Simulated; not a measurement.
# Cu2CdSnSe4, r2SCAN: a self-consistent calculation at fixed positions

Program: an electronic-structure code (development build), plane waves with its own PAW datasets. The cell is a known structure type with other elements put in, then strained and with its atoms displaced. It was generated, and needn't be a real material.

## Input

Lengths are in Å, energies in eV and positions fractional. Keys for the starting density, mixing and convergence are left out.

```yaml
crystal:
  lattice:
    - [-0.21369, 5.632906, -0.148179]
    - [5.845264, -0.21369, -0.052424]
    - [2.868121, 2.857531, -5.998978]
  atoms:
    - { symbol: Cu, position: [0.028751, 0.982331, 0.006248] }
    - { symbol: Cu, position: [0.738825, 0.25369, 0.491752] }
    - { symbol: Cd, position: [0.259393, 0.736078, 0.510018] }
    - { symbol: Sn, position: [0.484271, 0.501368, 0.0098] }
    - { symbol: Se, position: [0.357415, 0.879626, 0.755409] }
    - { symbol: Se, position: [0.108389, 0.156201, 0.262079] }
    - { symbol: Se, position: [0.843369, 0.360286, 0.766861] }
    - { symbol: Se, position: [0.611933, 0.620925, 0.250732] }
kpoints:
  mp_grid: { grid: [4, 4, 3], shift: [0.0, 0.0, 0.5] }
magnetization:
  spin_polarized: false
scf:
  occupations: { method: fermi_dirac }
  lower_state_search: "off"
hamiltonian:
  pseudopotentials: { kind: paw }
  xc: r2scan
basis:
  ecutwfc: 500
```

## Result

- Free energy: -49484.1502 eV per cell, -6185.5188 eV per atom (its zero depends on the PAW datasets)
- Energy extrapolated to zero smearing: -49484.1494 eV per cell
- Valence electrons: 136
- k-points at the start of the run: 26
- Spin: not polarised

Electrons near each atom are the smooth valence density's integral over a sphere (radii in Å: Cu 1.40, Cd 1.40, Sn 1.40, Se 1.40). The spheres may overlap, only waves up to 11 Å⁻¹ are summed, and the values aren't ionic charges.

| Atom | Electrons |
|---|---|
| Cu 1 | 18.42 |
| Cu 2 | 18.52 |
| Cd 3 | 18.87 |
| Sn 4 | 12.47 |
| Se 5 | 15.25 |
| Se 6 | 15.30 |
| Se 7 | 15.14 |
| Se 8 | 15.27 |

Long-wave Fourier components of the smooth valence density, as its integral over the cell times exp(-iG·r), in electrons:

| h k l | d, Å | Re | Im |
|---|---|---|---|
| 0 0 1 | 5.892 | -5.10 | -1.23 |
| 0 1 1 | 5.271 | 3.93 | 5.73 |
| 0 1 0 | 5.184 | 2.90 | -1.28 |
| 1 0 1 | 5.176 | 9.13 | -3.94 |
| 1 0 0 | 4.969 | 2.90 | -3.07 |
| 1 -1 0 | 4.206 | -6.82 | -1.45 |
| 1 1 1 | 3.901 | -5.83 | 1.19 |
| 1 -1 1 | 3.463 | 57.8 | -52.6 |
| 1 -1 -1 | 3.385 | 43.8 | 42.8 |
| 1 1 2 | 3.331 | 53.7 | 44.4 |
| 1 0 2 | 3.301 | 1.31 | -1.29 |
| 0 1 2 | 3.290 | 12.0 | 2.93 |
| 0 1 -1 | 3.227 | 9.44 | -0.04 |
| 1 1 0 | 3.180 | 56.5 | -43.7 |

This state isn't known to be the ground state.
